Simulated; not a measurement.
# PbSe, PBE: a self-consistent calculation at fixed positions

Program: an electronic-structure code (development build), plane waves with its own PAW datasets. The system is an isolated atom, molecule or cluster in a periodic box.

## Input

Lengths are in Å, energies in eV and positions fractional. Keys for the starting density, mixing and convergence are left out.

```yaml
crystal:
  lattice:
    - [9.845845, 0.0, 0.0]
    - [0.0, 6.587187, 0.0]
    - [0.0, 0.0, 10.248187]
  atoms:
    - { symbol: Pb, position: [0.461801, 0.842244, 0.062076] }
    - { symbol: Se, position: [0.735999, 0.719351, 0.942567] }
kpoints:
  mp_grid: { grid: [1, 1, 1], shift: [0.0, 0.0, 0.0] }
magnetization:
  spin_polarized: false
scf:
  occupations: { method: fermi_dirac }
  lower_state_search: "off"
hamiltonian:
  pseudopotentials: { kind: paw }
  xc: pbe
basis:
  ecutwfc: 420
```

## Result

- Free energy: -17372.9596 eV per cell, -8686.4798 eV per atom (its zero depends on the PAW datasets)
- Energy extrapolated to zero smearing: -17372.9496 eV per cell
- Valence electrons: 30
- k-points at the start of the run: 1
- Spin: not polarised

Electrons near each atom are the smooth valence density's integral over a sphere (radii in Å: Pb 1.40, Se 1.40). The spheres may overlap, only waves up to 11 Å⁻¹ are summed, and the values aren't ionic charges.

| Atom | Electrons |
|---|---|
| Pb 1 | 11.78 |
| Se 2 | 14.63 |

Long-wave Fourier components of the smooth valence density, as its integral over the cell times exp(-iG·r), in electrons:

| h k l | d, Å | Re | Im |
|---|---|---|---|
| 0 0 1 | 10.248 | 26.5 | 0.66 |
| 1 0 0 | 9.846 | -13.8 | 12.6 |
| 1 0 1 | 7.100 | -18.4 | 15.3 |
| 1 0 -1 | 7.100 | -5.71 | 7.51 |
| 0 1 0 | 6.587 | 3.64 | 24.4 |
| 0 1 1 | 5.541 | 1.77 | 18.4 |
| 0 1 -1 | 5.541 | 4.46 | 24.9 |
| 1 1 0 | 5.475 | -17.3 | -14.4 |
| 1 -1 0 | 5.475 | 6.06 | 6.17 |
| 0 0 2 | 5.124 | 18.1 | 1.52 |
| 2 0 0 | 4.923 | -4.18 | 2.28 |
| 1 1 1 | 4.829 | -17.9 | -16.0 |
| 1 1 -1 | 4.829 | -13.0 | -9.48 |
| 1 -1 1 | 4.829 | 8.78 | 13.1 |

This state isn't known to be the ground state.
